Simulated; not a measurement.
# Sb2YbZn2, PBE with spin-orbit coupling: a self-consistent calculation at fixed positions

Program: an electronic-structure code (development build), plane waves with its own PAW datasets. The cell is a known structure type with other elements put in, then strained and with its atoms displaced. It was generated, and needn't be a real material.

## Input

Lengths are in Å, energies in eV and positions fractional. Keys for the starting density, mixing and convergence are left out.

```yaml
crystal:
  lattice:
    - [4.796533, 0.027458, 0.090523]
    - [-2.374487, 3.995796, -0.050339]
    - [0.146784, -0.009507, 7.690257]
  atoms:
    - { symbol: Sb, position: [0.652758, 0.351474, 0.242281] }
    - { symbol: Sb, position: [0.353697, 0.700777, 0.781275] }
    - { symbol: Yb, position: [0.039082, 0.007523, 0.986506], spin: 1, spin_axis: [0.76885, 0.02088, -0.63909] }
    - { symbol: Zn, position: [0.708221, 0.397024, 0.637058] }
    - { symbol: Zn, position: [0.344252, 0.603185, 0.354562] }
kpoints:
  mp_grid: { grid: [4, 5, 3], shift: [0.0, 0.0, 0.5] }
magnetization:
  noncollinear: true
  spin_orbit: true
scf:
  occupations: { method: methfessel_paxton, width: 0.0214 }
hamiltonian:
  pseudopotentials: { kind: paw_fr }
  xc: pbe
basis:
  ecutwfc: 420
```

## Result

- Free energy: -33423.9946 eV per cell, -6684.7989 eV per atom (its zero depends on the PAW datasets)
- Energy extrapolated to zero smearing: -33423.9947 eV per cell
- Valence electrons: 78
- k-points at the start of the run: 60
- Spin: spinor wavefunctions
- Total spin moment of the cell: about (0.0, 0.0, 0.0) μB

Electrons near each atom are the smooth valence density's integral over a sphere (radii in Å: Sb 1.40, Yb 1.40, Zn 1.40). The spheres may overlap, only waves up to 11 Å⁻¹ are summed, and the values aren't ionic charges. The spin moments are the program's own, under a smooth weight round each atom that overlaps its neighbours', so an atom can show some of a neighbour's spin and they needn't add up to the total.

| Atom | Electrons | Spin moment (x, y, z), μB |
|---|---|---|
| Sb 1 | 13.18 | 0.00, 0.00, 0.00 |
| Sb 2 | 13.14 | 0.00, 0.00, 0.00 |
| Yb 3 | 21.95 | -0.01, 0.01, -0.03 |
| Zn 4 | 10.91 | 0.00, 0.00, 0.00 |
| Zn 5 | 11.05 | 0.00, 0.00, 0.00 |

Long-wave Fourier components of the smooth valence density, as the integral over the cell of the density times exp(-iG·r), in electrons:

| h k l | d, Å | Re | Im |
|---|---|---|---|
| 0 0 1 | 7.686 | 11.3 | 1.27 |
| 1 0 0 | 4.136 | -2.54 | -3.10 |
| 1 -1 0 | 4.093 | 4.64 | -4.53 |
| 0 1 0 | 4.009 | -6.27 | 0.78 |
| 0 0 2 | 3.843 | -5.96 | 6.00 |
| 1 0 1 | 3.691 | 24.9 | -3.23 |
| 1 -1 1 | 3.665 | 15.0 | -5.73 |
| 1 0 -1 | 3.595 | 16.7 | -10.2 |
| 1 -1 -1 | 3.563 | 22.5 | 0.79 |
| 0 1 -1 | 3.559 | 35.0 | -3.85 |
| 0 1 1 | 3.551 | 17.1 | 5.65 |
| 1 0 2 | 2.860 | 44.7 | -5.18 |
| 1 -1 2 | 2.850 | 4.87 | 1.19 |
| 0 1 -2 | 2.778 | 38.3 | -4.21 |

This state isn't known to be the ground state.
